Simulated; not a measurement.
# OSH2, r2SCAN: a self-consistent calculation at fixed positions

Program: an electronic-structure code (development build), plane waves with its own PAW datasets. The system is an isolated atom, molecule or cluster in a periodic box.

## Input

Lengths are in Å, energies in eV and positions fractional. Keys for the starting density, mixing and convergence are left out.

```yaml
crystal:
  lattice:
    - [10.653632, 0.0, 0.0]
    - [0.0, 10.647287, 0.0]
    - [0.0, 0.0, 9.769271]
  atoms:
    - { symbol: O, position: [0.586682677, 0.547586352, 0.534647883] }
    - { symbol: S, position: [0.50585273, 0.413563636, 0.549267216] }
    - { symbol: H, position: [0.562176514, 0.586436364, 0.450732784] }
    - { symbol: H, position: [0.413317323, 0.437616809, 0.46601573] }
kpoints:
  mp_grid: { grid: [1, 1, 1], shift: [0.0, 0.0, 0.0] }
magnetization:
  spin_polarized: false
scf:
  occupations: { method: fixed }
  lower_state_search: "off"
hamiltonian:
  pseudopotentials: { kind: paw }
  xc: r2scan
basis:
  ecutwfc: 500
```

## Result

- Free energy: -1504.6145 eV per cell, -376.1536 eV per atom (its zero depends on the PAW datasets)
- Valence electrons: 14
- k-points at the start of the run: 1
- Spin: not polarised

Electrons near each atom are the smooth valence density's integral over a sphere (radii in Å: O 0.95, S 1.32, H 0.66). The spheres may overlap, only waves up to 11 Å⁻¹ are summed, and the values aren't ionic charges.

| Atom | Electrons |
|---|---|
| O 1 | 5.92 |
| S 2 | 5.88 |
| H 3 | 1.08 |
| H 4 | 0.82 |

Long-wave Fourier components of the smooth valence density, as its integral over the cell times exp(-iG·r), in electrons:

| h k l | d, Å | Re | Im |
|---|---|---|---|
| 1 0 0 | 10.654 | -12.3 | 3.21 |
| 0 1 0 | 10.647 | -12.1 | -1.11 |
| 0 0 1 | 9.769 | -12.7 | 2.64 |
| 1 1 0 | 7.531 | 9.46 | -1.70 |
| 1 -1 0 | 7.531 | 11.6 | -4.11 |
| 1 0 1 | 7.200 | 10.5 | -5.38 |
| 1 0 -1 | 7.200 | 11.8 | -0.68 |
| 0 1 1 | 7.198 | 11.4 | -1.42 |
| 0 1 -1 | 7.198 | 10.6 | 3.11 |
| 1 1 1 | 5.965 | -8.42 | 3.68 |
| 1 1 -1 | 5.965 | -8.79 | -0.08 |
| 1 -1 1 | 5.965 | -9.60 | 5.84 |
| 1 -1 -1 | 5.965 | -11.7 | 1.56 |
| 2 0 0 | 5.327 | 7.99 | -5.04 |

This state isn't known to be the ground state.
